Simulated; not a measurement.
# Cs4Sn2As4, r2SCANh: a self-consistent calculation at fixed positions

Program: an electronic-structure code (development build), plane waves with its own PAW datasets. The cell is a known structure type with other elements put in, at an estimated volume. It was generated, and needn't be a real material.

## Input

Lengths are in Å, energies in eV and positions fractional. Keys for the starting density, mixing and convergence are left out.

```yaml
crystal:
  lattice:
    - [0.0, 0.0, 6.82894]
    - [6.873208, -3.666301, 3.41447]
    - [6.873208, 3.666301, -3.41447]
  atoms:
    - { symbol: Cs, position: [0.3417, 0.0125, 0.6959] }
    - { symbol: Cs, position: [0.6583, 0.9875, 0.3041] }
    - { symbol: Cs, position: [0.1583, 0.6959, 0.0125] }
    - { symbol: Cs, position: [0.8417, 0.3041, 0.9875] }
    - { symbol: Sn, position: [0.25, 0.5, 0.5] }
    - { symbol: Sn, position: [0.75, 0.5, 0.5] }
    - { symbol: As, position: [0.3189, 0.7838, 0.4216] }
    - { symbol: As, position: [0.6811, 0.2162, 0.5784] }
    - { symbol: As, position: [0.1811, 0.4216, 0.7838] }
    - { symbol: As, position: [0.8189, 0.5784, 0.2162] }
kpoints:
  mp_grid: { grid: [2, 2, 2], shift: [0, 0, 0] }
magnetization:
  spin_polarized: false
scf:
  occupations: { method: cold, width: 0.0126 }
hamiltonian:
  pseudopotentials: { kind: paw }
  xc: r2scanh
basis:
  ecutwfc: 500
```

## Result

The hybrid ran on the mesh above. Its free energy and density were then corrected to a 4×3×3 mesh, by adding the change that an r2SCAN run showed between the two meshes.

- Free energy: -54283.4115 eV per cell, -5428.3412 eV per atom (its zero depends on the PAW datasets)
- Valence electrons: 124
- k-points at the start of the run: 5
- Spin: not polarised

Electrons near each atom are the smooth valence density's integral over a sphere (radii in Å: Cs 1.40, Sn 1.40, As 1.40). The spheres may overlap, only waves up to 11 Å⁻¹ are summed, and the values aren't ionic charges.

| Atom | Electrons |
|---|---|
| Cs 1 | 6.71 |
| Cs 2 | 6.71 |
| Cs 3 | 6.71 |
| Cs 4 | 6.71 |
| Sn 5 | 12.40 |
| Sn 6 | 12.40 |
| As 7 | 14.18 |
| As 8 | 14.18 |
| As 9 | 14.18 |
| As 10 | 14.18 |

Long-wave Fourier components of the smooth valence density, as its integral over the cell times exp(-iG·r), in electrons:

| h k l | d, Å | Re | Im |
|---|---|---|---|
| 0 1 1 | 6.873 | 32.8 | 0.00 |
| 0 0 1 | 6.470 | -33.6 | 0.00 |
| 0 1 0 | 6.470 | -33.6 | 0.00 |
| 1 0 -2 | 4.042 | -26.5 | 0.00 |
| 1 1 1 | 4.042 | -26.5 | 0.00 |
| 1 2 0 | 4.042 | 26.5 | 0.00 |
| 1 -1 -1 | 4.042 | 26.5 | 0.00 |
| 0 1 2 | 3.886 | -21.3 | 0.00 |
| 0 2 1 | 3.886 | -21.3 | 0.00 |
| 0 1 -1 | 3.666 | -17.4 | 0.00 |
| 0 2 2 | 3.437 | -32.3 | 0.00 |
| 2 1 -1 | 3.414 | 41.6 | 0.00 |
| 0 0 2 | 3.235 | 10.8 | 0.00 |
| 0 2 0 | 3.235 | 10.8 | 0.00 |

This state isn't known to be the ground state.
